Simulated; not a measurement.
# CaMgC2O6B, r2SCAN: a self-consistent calculation at fixed positions

Program: an electronic-structure code (development build), plane waves with its own PAW datasets. The cell is a crystal's, with a point defect. It was generated, and needn't be a real material.

## Input

Lengths are in Å, energies in eV and positions fractional. Keys for the starting density, mixing and convergence are left out.

```yaml
crystal:
  lattice:
    - [2.486925, 4.273589, 0.004056]
    - [-2.512079, 4.288112, 0.006425]
    - [-2.506323, 1.440924, 5.459173]
  atoms:
    - { symbol: Ca, position: [0.998882, 0.000657, 0.002978] }
    - { symbol: Mg, position: [0.503809, 0.999327, 0.501417] }
    - { symbol: C, position: [0.242689, 0.51966, 0.732322] }
    - { symbol: C, position: [0.756028, 0.490157, 0.269214] }
    - { symbol: O, position: [0.48224, 0.24375, 0.730054] }
    - { symbol: O, position: [0.271377, 0.768625, 0.732243] }
    - { symbol: O, position: [0.958303, 0.545722, 0.730145] }
    - { symbol: O, position: [0.511974, 0.767065, 0.266999] }
    - { symbol: O, position: [0.722389, 0.235881, 0.26518] }
    - { symbol: O, position: [0.041073, 0.450083, 0.267402] }
    - { symbol: B, position: [0.998805, 0.258157, 0.542183] }
kpoints:
  mp_grid: { grid: [4, 5, 4], shift: [0.0, 0.5, 0.5] }
magnetization:
  spin_polarized: false
scf:
  occupations: { method: methfessel_paxton, width: 0.1207 }
  lower_state_search: "off"
hamiltonian:
  pseudopotentials: { kind: paw }
  xc: r2scan
basis:
  ecutwfc: 500
```

## Result

- Free energy: -7818.1814 eV per cell, -710.7438 eV per atom (its zero depends on the PAW datasets)
- Energy extrapolated to zero smearing: -7818.1809 eV per cell
- Valence electrons: 67
- k-points at the start of the run: 40
- Spin: not polarised

Electrons near each atom are the smooth valence density's integral over a sphere (radii in Å: Ca 1.40, Mg 1.40, C 1.06, O 0.95, B 1.15). The spheres may overlap, only waves up to 11 Å⁻¹ are summed, and the values aren't ionic charges.

| Atom | Electrons |
|---|---|
| Ca 1 | 8.45 |
| Mg 2 | 9.34 |
| C 3 | 5.55 |
| C 4 | 5.79 |
| O 5 | 5.94 |
| O 6 | 5.97 |
| O 7 | 5.91 |
| O 8 | 5.99 |
| O 9 | 5.92 |
| O 10 | 6.01 |
| B 11 | 3.10 |

Long-wave Fourier components of the smooth valence density, as its integral over the cell times exp(-iG·r), in electrons:

| h k l | d, Å | Re | Im |
|---|---|---|---|
| 0 0 1 | 5.456 | -7.37 | 0.40 |
| 0 1 1 | 4.186 | -2.17 | 1.52 |
| 1 0 0 | 4.165 | -0.91 | 0.29 |
| 1 1 0 | 4.139 | -2.67 | -1.94 |
| 0 1 0 | 3.823 | 1.50 | -2.00 |
| 1 0 -1 | 3.810 | -0.40 | -0.90 |
| 1 1 1 | 3.797 | 2.50 | 1.58 |
| 0 1 2 | 2.977 | 22.7 | -1.34 |
| 1 0 1 | 2.967 | 22.7 | 0.20 |
| 1 1 -1 | 2.954 | 23.1 | 1.15 |
| 0 0 2 | 2.728 | -15.2 | -1.27 |
| 0 1 -1 | 2.608 | 1.89 | 1.21 |
| 1 0 -2 | 2.606 | 2.57 | 0.96 |
| 1 1 2 | 2.603 | 1.39 | -0.67 |

This state isn't known to be the ground state.
